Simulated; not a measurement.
# VLiZr2Si2, a composed functional: a self-consistent calculation at fixed positions

Program: an electronic-structure code (development build), plane waves with its own PAW datasets. The cell is a crystal's, with a point defect. It was generated, and needn't be a real material.

## Input

Lengths are in Å, energies in eV and positions fractional. Keys for the starting density, mixing and convergence are left out.

```yaml
crystal:
  lattice:
    - [3.792049, 0.010392, -0.004564]
    - [0.010392, 3.786523, 0.010418]
    - [-0.008908, 0.020334, 7.446733]
  atoms:
    - { symbol: V, position: [0.009922, 0.986959, 0.993785] }
    - { symbol: Li, position: [0.504621, 0.499943, 0.000248] }
    - { symbol: Zr, position: [0.49361, 0.016302, 0.655002] }
    - { symbol: Zr, position: [0.008957, 0.534952, 0.366741] }
    - { symbol: Si, position: [0.494875, 0.003168, 0.258457] }
    - { symbol: Si, position: [0.998639, 0.489809, 0.726026] }
kpoints:
  mp_grid: { grid: [5, 5, 3], shift: [0.5, 0.0, 0.5] }
magnetization:
  spin_polarized: false
scf:
  occupations: { method: fermi_dirac }
  lower_state_search: "off"
hamiltonian:
  pseudopotentials: { kind: paw }
  xc:
    exchange: { pbe: { weight: 1.0, kappa: 0.476, mu: 0.1156 } }
    correlation: lda
basis:
  ecutwfc: 420
```

## Result

- Free energy: -12684.9759 eV per cell, -2114.1627 eV per atom (its zero depends on the PAW datasets)
- Energy extrapolated to zero smearing: -12684.8914 eV per cell
- Valence electrons: 48
- k-points at the start of the run: 38
- Spin: not polarised

Electrons near each atom are the smooth valence density's integral over a sphere (radii in Å: V 1.40, Li 1.40, Zr 1.40, Si 1.40). The spheres may overlap, only waves up to 11 Å⁻¹ are summed, and the values aren't ionic charges.

| Atom | Electrons |
|---|---|
| V 1 | 11.93 |
| Li 2 | 3.04 |
| Zr 3 | 10.06 |
| Zr 4 | 10.02 |
| Si 5 | 3.46 |
| Si 6 | 3.58 |

Long-wave Fourier components of the smooth valence density, as its integral over the cell times exp(-iG·r), in electrons:

| h k l | d, Å | Re | Im |
|---|---|---|---|
| 0 0 1 | 7.447 | 1.04 | 1.32 |
| 1 0 0 | 3.792 | 7.46 | -1.33 |
| 0 1 0 | 3.786 | 7.60 | 1.50 |
| 0 0 2 | 3.723 | 4.67 | 0.86 |
| 0 1 1 | 3.383 | 9.49 | 7.94 |
| 1 0 -1 | 3.382 | 6.20 | 7.10 |
| 1 0 1 | 3.376 | 5.99 | -7.28 |
| 0 1 -1 | 3.368 | 6.01 | -7.62 |
| 1 1 0 | 2.687 | -2.18 | 1.73 |
| 1 -1 0 | 2.672 | -2.27 | -2.69 |
| 0 1 2 | 2.662 | 2.65 | -7.90 |
| 1 0 -2 | 2.660 | 6.94 | -10.2 |
| 1 0 2 | 2.654 | 7.18 | 9.62 |
| 0 1 -2 | 2.648 | 5.94 | 9.29 |

This state isn't known to be the ground state.
